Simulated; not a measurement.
# Ba2Fe4S6, a composed functional: a self-consistent calculation at fixed positions

Program: an electronic-structure code (development build), plane waves with its own PAW datasets. The cell matches entry 1527523 of the Crystallography Open Database, at 1.041 times its volume per atom.

## Input

Lengths are in Å, energies in eV and positions fractional. Keys for the starting density, mixing and convergence are left out.

```yaml
crystal:
  lattice:
    - [4.450989, 5.685164, 0.0]
    - [4.450989, -5.685164, 0.0]
    - [0.0, 0.0, -5.357301]
  atoms:
    - { symbol: Ba, position: [0.6859, 0.3141, 0.75] }
    - { symbol: Ba, position: [0.3141, 0.6859, 0.25] }
    - { symbol: Fe, position: [0.8464, 0.8464, 0.0] }
    - { symbol: Fe, position: [0.1536, 0.1536, 0.5] }
    - { symbol: Fe, position: [0.1536, 0.1536, 0.0] }
    - { symbol: Fe, position: [0.8464, 0.8464, 0.5] }
    - { symbol: S, position: [0.5842, 0.8306, 0.75] }
    - { symbol: S, position: [0.4158, 0.1694, 0.25] }
    - { symbol: S, position: [0.8306, 0.5842, 0.25] }
    - { symbol: S, position: [0.1694, 0.4158, 0.75] }
    - { symbol: S, position: [0.1147, 0.8853, 0.75] }
    - { symbol: S, position: [0.8853, 0.1147, 0.25] }
kpoints:
  mp_grid: { grid: [3, 3, 4], shift: [0.0, 0.0, 0.0] }
magnetization:
  spin_polarized: false
scf:
  occupations: { method: fermi_dirac, width: 0.0318 }
  lower_state_search: "off"
hamiltonian:
  pseudopotentials: { kind: paw }
  xc: { exchange: r2scan, correlation: pbesol }
basis:
  ecutwfc: 500
```

## Result

- Free energy: -35370.1099 eV per cell, -2947.5092 eV per atom (its zero depends on the PAW datasets)
- Energy extrapolated to zero smearing: -35370.1046 eV per cell
- Valence electrons: 120
- k-points at the start of the run: 12
- Spin: not polarised

Electrons near each atom are the smooth valence density's integral over a sphere (radii in Å: Ba 1.40, Fe 1.40, S 1.32). The spheres may overlap, only waves up to 11 Å⁻¹ are summed, and the values aren't ionic charges.

| Atom | Electrons |
|---|---|
| Ba 1 | 7.28 |
| Ba 2 | 7.28 |
| Fe 3 | 15.85 |
| Fe 4 | 15.85 |
| Fe 5 | 15.85 |
| Fe 6 | 15.85 |
| S 7 | 5.39 |
| S 8 | 5.39 |
| S 9 | 5.39 |
| S 10 | 5.39 |
| S 11 | 5.50 |
| S 12 | 5.50 |

Long-wave Fourier components of the smooth valence density, as its integral over the cell times exp(-iG·r), in electrons:

| h k l | d, Å | Re | Im |
|---|---|---|---|
| 0 1 0 | 7.009 | 31.6 | 0.00 |
| 1 0 0 | 7.009 | 31.6 | 0.00 |
| 1 -1 0 | 5.685 | 49.5 | 0.00 |
| 1 1 0 | 4.451 | -13.9 | 0.00 |
| 0 1 1 | 4.256 | 1.74 | 0.00 |
| 0 1 -1 | 4.256 | -1.74 | 0.00 |
| 1 0 1 | 4.256 | -1.74 | 0.00 |
| 1 0 -1 | 4.256 | 1.74 | 0.00 |
| 1 -1 1 | 3.899 | -0.63 | 0.00 |
| 1 -1 -1 | 3.899 | 0.63 | 0.00 |
| 0 2 0 | 3.505 | -22.7 | 0.00 |
| 2 0 0 | 3.505 | -22.7 | 0.00 |
| 1 -2 0 | 3.487 | 34.9 | 0.00 |
| 2 -1 0 | 3.487 | 34.9 | 0.00 |

This state isn't known to be the ground state.
